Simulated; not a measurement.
# Ca2Ir2C6, a composed functional: a self-consistent calculation at fixed positions

Program: an electronic-structure code (development build), plane waves with its own PAW datasets. The cell is a known structure type with other elements put in, at an estimated volume. It was generated, and needn't be a real material.

## Input

Lengths are in Å, energies in eV and positions fractional. Keys for the starting density, mixing and convergence are left out.

```yaml
crystal:
  lattice:
    - [3.087819, 0.0, 0.0]
    - [1.54391, -4.864737, 0.0]
    - [0.0, 0.0, -7.18607]
  atoms:
    - { symbol: Ca, position: [0.25034, 0.49932, 0.75] }
    - { symbol: Ca, position: [0.74966, 0.50068, 0.25] }
    - { symbol: Ir, position: [0.0, 0.0, 0.0] }
    - { symbol: Ir, position: [0.0, 0.0, 0.5] }
    - { symbol: C, position: [0.92551, 0.14898, 0.75] }
    - { symbol: C, position: [0.07449, 0.85102, 0.25] }
    - { symbol: C, position: [0.62667, 0.74666, 0.94975] }
    - { symbol: C, position: [0.37333, 0.25334, 0.44975] }
    - { symbol: C, position: [0.37333, 0.25334, 0.05025] }
    - { symbol: C, position: [0.62667, 0.74666, 0.55025] }
kpoints:
  mp_grid: { grid: [6, 4, 3], shift: [0.5, 0.0, 0.5] }
magnetization:
  spin_polarized: false
scf:
  occupations: { method: fermi_dirac, width: 0.0171 }
  lower_state_search: "off"
hamiltonian:
  pseudopotentials: { kind: paw }
  xc:
    exchange: { pbe: { weight: 1.0, kappa: 0.788, mu: 0.1273 } }
    correlation: pbe
basis:
  ecutwfc: 420
```

## Result

- Free energy: -28624.1717 eV per cell, -2862.4172 eV per atom (its zero depends on the PAW datasets)
- Energy extrapolated to zero smearing: -28624.1682 eV per cell
- Valence electrons: 78
- k-points at the start of the run: 24
- Spin: not polarised

Electrons near each atom are the smooth valence density's integral over a sphere (radii in Å: Ca 1.40, Ir 1.40, C 1.06). The spheres may overlap, only waves up to 11 Å⁻¹ are summed, and the values aren't ionic charges.

| Atom | Electrons |
|---|---|
| Ca 1 | 9.08 |
| Ca 2 | 9.08 |
| Ir 3 | 17.09 |
| Ir 4 | 17.09 |
| C 5 | 3.91 |
| C 6 | 3.91 |
| C 7 | 3.76 |
| C 8 | 3.76 |
| C 9 | 3.76 |
| C 10 | 3.76 |

Long-wave Fourier components of the smooth valence density, as its integral over the cell times exp(-iG·r), in electrons:

| h k l | d, Å | Re | Im |
|---|---|---|---|
| 0 1 0 | 4.865 | 15.0 | 0.00 |
| 0 1 1 | 4.029 | 1.04 | 0.00 |
| 0 1 -1 | 4.029 | -1.04 | 0.00 |
| 0 0 2 | 3.593 | 13.1 | 0.00 |
| 1 0 0 | 2.943 | 17.0 | 0.00 |
| 1 1 0 | 2.943 | 17.0 | 0.00 |
| 0 1 2 | 2.890 | 27.1 | 0.00 |
| 0 1 -2 | 2.890 | 27.1 | 0.00 |
| 1 0 1 | 2.724 | 6.66 | 0.00 |
| 1 0 -1 | 2.724 | -6.66 | 0.00 |
| 1 1 1 | 2.724 | -6.66 | 0.00 |
| 1 1 -1 | 2.724 | 6.66 | 0.00 |
| 0 2 0 | 2.432 | 16.8 | 0.00 |
| 0 2 1 | 2.304 | 3.04 | 0.00 |

This state isn't known to be the ground state.
